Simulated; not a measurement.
# La2NiO4, LDA with spin-orbit coupling: a self-consistent calculation at fixed positions

Program: an electronic-structure code (development build), plane waves with its own PAW datasets. The cell matches entry 1533571 of the Crystallography Open Database, at 1.043 times its volume per atom.

## Input

Lengths are in Å, energies in eV and positions fractional. Keys for the starting density, mixing and convergence are left out.

```yaml
crystal:
  lattice:
    - [-1.96980058, 1.96980058, 6.46723213]
    - [1.96980058, -1.96980058, 6.46723213]
    - [1.96980058, 1.96980058, -6.46723213]
  atoms:
    - { symbol: La, position: [0.3618, 0.3618, 0.0] }
    - { symbol: La, position: [0.6382, 0.6382, 0.0] }
    - { symbol: Ni, position: [0.0, 0.0, 0.0], spin: 2, spin_axis: [-0.29859, -0.01209, -0.9543] }
    - { symbol: O, position: [0.5, 0.0, 0.5] }
    - { symbol: O, position: [0.0, 0.5, 0.5] }
    - { symbol: O, position: [0.175, 0.175, 0.0] }
    - { symbol: O, position: [0.825, 0.825, 0.0] }
kpoints:
  mp_grid: { grid: [5, 5, 6], shift: [0.0, 0.0, 0.0] }
magnetization:
  noncollinear: true
  spin_orbit: true
scf:
  occupations: { method: fermi_dirac }
hamiltonian:
  pseudopotentials: { kind: paw_fr }
  xc: lda
basis:
  ecutwfc: 420
```

## Result

- Free energy: -20165.2456 eV per cell, -2880.7494 eV per atom (its zero depends on the PAW datasets)
- Energy extrapolated to zero smearing: -20165.2121 eV per cell
- Valence electrons: 64
- k-points at the start of the run: 76
- Spin: spinor wavefunctions
- Total spin moment of the cell: about (-0.7, 0.0, -0.1) μB

Electrons near each atom are the smooth valence density's integral over a sphere (radii in Å: La 1.40, Ni 1.38, O 0.95). The spheres may overlap, only waves up to 11 Å⁻¹ are summed, and the values aren't ionic charges. The spin moments are the program's own, under a smooth weight round each atom that overlaps its neighbours', so an atom can show some of a neighbour's spin and they needn't add up to the total.

| Atom | Electrons | Spin moment (x, y, z), μB |
|---|---|---|
| La 1 | 8.13 | 0.00, 0.00, 0.00 |
| La 2 | 8.13 | 0.00, 0.00, 0.00 |
| Ni 3 | 18.08 | -0.57, -0.03, -0.07 |
| O 4 | 5.64 | -0.05, 0.00, -0.01 |
| O 5 | 5.64 | -0.05, 0.00, -0.01 |
| O 6 | 5.54 | -0.06, 0.00, -0.01 |
| O 7 | 5.54 | -0.06, 0.00, -0.01 |

Long-wave Fourier components of the smooth valence density, as its integral over the cell times exp(-iG·r), in electrons:

| h k l | d, Å | Re | Im |
|---|---|---|---|
| 1 1 -1 | 6.467 | 18.7 | 0.00 |
| 1 0 0 | 3.769 | 12.2 | 0.00 |
| 0 1 0 | 3.769 | 12.2 | 0.00 |
| 0 1 -1 | 3.769 | 12.2 | 0.00 |
| 1 0 -1 | 3.769 | 12.2 | 0.00 |
| 2 2 -2 | 3.234 | 11.9 | 0.00 |
| 1 2 -2 | 2.908 | 11.1 | 0.00 |
| 1 2 -1 | 2.908 | 11.1 | 0.00 |
| 2 1 -2 | 2.908 | 11.1 | 0.00 |
| 2 1 -1 | 2.908 | 11.1 | 0.00 |
| 0 0 1 | 2.786 | 20.2 | 0.00 |
| 1 -1 0 | 2.786 | 20.2 | 0.00 |
| 0 2 -1 | 2.558 | -1.23 | 0.00 |
| 1 1 0 | 2.558 | -1.23 | 0.00 |

This state isn't known to be the ground state.
